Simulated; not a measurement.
# Mn2W2O8, a composed functional +U: a self-consistent calculation at fixed positions

Program: an electronic-structure code (development build), plane waves with its own PAW datasets. The cell is a known structure type with other elements put in, at an estimated volume. It was generated, and needn't be a real material.

## Input

Lengths are in Å, energies in eV and positions fractional. Keys for the starting density, mixing and convergence are left out.

```yaml
crystal:
  lattice:
    - [4.65821178, 0.0, 0.0]
    - [-0.72508197, 5.73582011, 0.0]
    - [-0.21144098, 0.11324269, 4.82573691]
  atoms:
    - { symbol: Mn, position: [0.5065, 0.6608, 0.2555] }
    - { symbol: Mn, position: [0.4935, 0.3392, 0.7445] }
    - { symbol: W, position: [0.9775, 0.1729, 0.2447] }
    - { symbol: W, position: [0.0225, 0.8271, 0.7553] }
    - { symbol: O, position: [0.2635, 0.3802, 0.4015] }
    - { symbol: O, position: [0.7365, 0.6198, 0.5985] }
    - { symbol: O, position: [0.2175, 0.909, 0.4465] }
    - { symbol: O, position: [0.7825, 0.091, 0.5535] }
    - { symbol: O, position: [0.7527, 0.3567, 0.0745] }
    - { symbol: O, position: [0.2473, 0.6433, 0.9255] }
    - { symbol: O, position: [0.7845, 0.8778, 0.0729] }
    - { symbol: O, position: [0.2155, 0.1222, 0.9271] }
kpoints:
  mp_grid: { grid: [4, 3, 4], shift: [0.0, 0.5, 0.0] }
magnetization:
  spin_polarized: false
scf:
  occupations: { method: methfessel_paxton, width: 0.0243 }
  lower_state_search: "off"
hamiltonian:
  pseudopotentials: { kind: paw }
  xc: { exchange: { pbe: 0.69, slater: 0.31 }, correlation: lyp }
  hubbard:
    projectors: all-electron-ortho-atomic
    sites:
      - { species: Mn, l: d, u_eff: 3.92 }
      - { species: W, l: d, u_eff: 2.8 }
basis:
  ecutwfc: 420
```

## Result

- Free energy: -32762.9806 eV per cell, -2730.2484 eV per atom (its zero depends on the PAW datasets)
- Energy extrapolated to zero smearing: -32762.9807 eV per cell
- Valence electrons: 106
- k-points at the start of the run: 26
- Spin: not polarised

Electrons near each atom are the smooth valence density's integral over a sphere (radii in Å: Mn 1.40, W 1.40, O 0.95). The spheres may overlap, only waves up to 11 Å⁻¹ are summed, and the values aren't ionic charges.

| Atom | Electrons |
|---|---|
| Mn 1 | 14.93 |
| Mn 2 | 14.93 |
| W 3 | 13.86 |
| W 4 | 13.86 |
| O 5 | 5.84 |
| O 6 | 5.84 |
| O 7 | 5.82 |
| O 8 | 5.82 |
| O 9 | 5.84 |
| O 10 | 5.84 |
| O 11 | 5.85 |
| O 12 | 5.85 |

Eigenvalues of the Hubbard occupation matrices (for one spin):

- Mn 1 3d: 0.09 0.20 0.53 0.97 0.98
- Mn 2 3d: 0.09 0.20 0.53 0.97 0.98
- W 3 5d: 0.34 0.35 0.38 0.39 0.40
- W 4 5d: 0.34 0.35 0.38 0.39 0.40

Long-wave Fourier components of the smooth valence density, as its integral over the cell times exp(-iG·r), in electrons:

| h k l | d, Å | Re | Im |
|---|---|---|---|
| 0 1 0 | 5.734 | -1.30 | 0.00 |
| 0 0 1 | 4.826 | 0.10 | 0.00 |
| 1 0 0 | 4.618 | -1.35 | 0.00 |
| 1 -1 0 | 3.837 | 23.4 | 0.00 |
| 0 1 1 | 3.736 | 1.19 | 0.00 |
| 0 1 -1 | 3.650 | -2.00 | 0.00 |
| 1 0 -1 | 3.406 | -0.90 | 0.00 |
| 1 1 0 | 3.396 | 23.4 | 0.00 |
| 1 0 1 | 3.271 | 4.94 | 0.00 |
| 1 -1 -1 | 3.078 | -33.8 | 0.00 |
| 1 -1 1 | 2.934 | 28.1 | 0.00 |
| 0 2 0 | 2.867 | -14.0 | 0.00 |
| 1 1 -1 | 2.798 | 25.6 | 0.00 |
| 1 1 1 | 2.757 | -24.3 | 0.00 |

This state isn't known to be the ground state.
